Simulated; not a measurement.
# Cd4P6Br2, LDA: a self-consistent calculation at fixed positions

Program: an electronic-structure code (development build), plane waves with its own PAW datasets. The cell matches entry 1001296 of the Crystallography Open Database, at 1.031 times its volume per atom.

## Input

Lengths are in Å, energies in eV and positions fractional. Keys for the starting density, mixing and convergence are left out.

```yaml
crystal:
  lattice:
    - [4.08013161, 4.59084265, 0.0]
    - [4.08013161, -4.59084265, 0.0]
    - [1.36098682, 0.0, -7.48900403]
  atoms:
    - { symbol: Cd, position: [0.147, 0.853, 0.0] }
    - { symbol: Cd, position: [0.853, 0.147, 0.5] }
    - { symbol: Cd, position: [0.651, 0.357, 0.92] }
    - { symbol: Cd, position: [0.357, 0.651, 0.42] }
    - { symbol: P, position: [0.168, 0.092, 0.685] }
    - { symbol: P, position: [0.092, 0.168, 0.185] }
    - { symbol: P, position: [0.042, 0.458, 0.995] }
    - { symbol: P, position: [0.458, 0.042, 0.495] }
    - { symbol: P, position: [0.418, 0.338, 0.21] }
    - { symbol: P, position: [0.338, 0.418, 0.71] }
    - { symbol: Br, position: [0.623, 0.875, 0.93] }
    - { symbol: Br, position: [0.875, 0.623, 0.43] }
kpoints:
  mp_grid: { grid: [3, 3, 3], shift: [0.5, 0.5, 0.0] }
magnetization:
  spin_polarized: false
scf:
  occupations: { method: fermi_dirac, width: 0.0131 }
hamiltonian:
  pseudopotentials: { kind: paw }
  xc: lda
basis:
  ecutwfc: 420
```

## Result

- Free energy: -42216.6961 eV per cell, -3518.0580 eV per atom (its zero depends on the PAW datasets)
- Energy extrapolated to zero smearing: -42216.6961 eV per cell
- Valence electrons: 124
- k-points at the start of the run: 10
- Spin: not polarised

Electrons near each atom are the smooth valence density's integral over a sphere (radii in Å: Cd 1.40, P 1.39, Br 1.40). The spheres may overlap, only waves up to 11 Å⁻¹ are summed, and the values aren't ionic charges.

| Atom | Electrons |
|---|---|
| Cd 1 | 18.80 |
| Cd 2 | 18.80 |
| Cd 3 | 18.78 |
| Cd 4 | 18.78 |
| P 5 | 4.67 |
| P 6 | 4.67 |
| P 7 | 4.48 |
| P 8 | 4.48 |
| P 9 | 4.47 |
| P 10 | 4.47 |
| Br 11 | 6.01 |
| Br 12 | 6.01 |

Long-wave Fourier components of the smooth valence density, as the integral over the cell of the density times exp(-iG·r), in electrons:

| h k l | d, Å | Re | Im |
|---|---|---|---|
| 0 1 0 | 6.044 | -0.33 | -4.13 |
| 1 0 0 | 6.044 | -0.33 | -4.13 |
| 0 1 1 | 5.047 | 10.1 | 5.16 |
| 1 0 1 | 5.047 | -10.1 | -5.16 |
| 1 -1 0 | 4.591 | -12.4 | 0.00 |
| 0 1 -1 | 4.421 | -11.2 | 0.29 |
| 1 0 -1 | 4.421 | 11.2 | -0.29 |
| 1 1 0 | 4.014 | 48.4 | -1.66 |
| 1 -1 1 | 3.914 | 10.5 | -45.5 |
| 1 -1 -1 | 3.914 | -10.5 | -45.5 |
| 0 0 2 | 3.744 | 49.0 | 26.0 |
| 0 1 2 | 3.394 | 1.06 | -8.48 |
| 1 0 2 | 3.394 | 1.06 | -8.48 |
| 0 2 0 | 3.022 | -11.6 | 0.30 |

This state isn't known to be the ground state.
